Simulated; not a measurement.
# I3CsGe, r2SCAN: a self-consistent calculation at fixed positions

Program: an electronic-structure code (development build), plane waves with its own PAW datasets. The cell is a slab in vacuum. It was generated, and needn't be a real material.

## Input

Lengths are in Å, energies in eV and positions fractional. Keys for the starting density, mixing and convergence are left out.

```yaml
crystal:
  lattice:
    - [5.960119, 0.0, 0.0]
    - [0.273448, -6.108593, 0.0]
    - [0.0, 0.0, 18.681848]
  atoms:
    - { symbol: I, position: [0.957738, 0.548587, 0.088837] }
    - { symbol: I, position: [0.444042, 0.418185, 0.232104] }
    - { symbol: I, position: [0.496538, 0.028848, 0.064949] }
    - { symbol: Cs, position: [0.961364, 0.966404, 0.241043] }
    - { symbol: Ge, position: [0.561543, 0.509445, 0.090671] }
kpoints:
  mp_grid: { grid: [3, 3, 1], shift: [0.0, 0.0, 0.0] }
magnetization:
  spin_polarized: false
scf:
  occupations: { method: fermi_dirac, width: 0.0146 }
  lower_state_search: "off"
hamiltonian:
  pseudopotentials: { kind: paw }
  xc: r2scan
basis:
  ecutwfc: 500
```

## Result

- Free energy: -32576.3884 eV per cell, -6515.2777 eV per atom (its zero depends on the PAW datasets)
- Energy extrapolated to zero smearing: -32576.3884 eV per cell
- Valence electrons: 74
- k-points at the start of the run: 5
- Spin: not polarised

Electrons near each atom are the smooth valence density's integral over a sphere (radii in Å: I 1.40, Cs 1.40, Ge 1.40). The spheres may overlap, only waves up to 11 Å⁻¹ are summed, and the values aren't ionic charges.

| Atom | Electrons |
|---|---|
| I 1 | 15.19 |
| I 2 | 15.11 |
| I 3 | 15.07 |
| Cs 4 | 6.67 |
| Ge 5 | 12.72 |

Long-wave Fourier components of the smooth valence density, as its integral over the cell times exp(-iG·r), in electrons:

| h k l | d, Å | Re | Im |
|---|---|---|---|
| 0 0 1 | 18.682 | 43.7 | -48.2 |
| 0 0 2 | 9.341 | 0.24 | -42.6 |
| 0 0 3 | 6.227 | -4.29 | -20.5 |
| 0 1 0 | 6.109 | -18.4 | -3.47 |
| 1 0 0 | 5.954 | -19.7 | 4.61 |
| 0 1 1 | 5.806 | -14.0 | 15.9 |
| 0 1 -1 | 5.806 | -5.63 | -13.6 |
| 1 0 1 | 5.673 | -11.3 | 18.3 |
| 1 0 -1 | 5.673 | -13.0 | -5.73 |
| 0 1 2 | 5.112 | 6.16 | 20.6 |
| 0 1 -2 | 5.112 | 3.80 | -8.75 |
| 1 0 2 | 5.021 | 5.17 | 16.8 |
| 1 0 -2 | 5.021 | -7.17 | -3.76 |
| 0 0 4 | 4.670 | 0.87 | -25.8 |

This state isn't known to be the ground state.
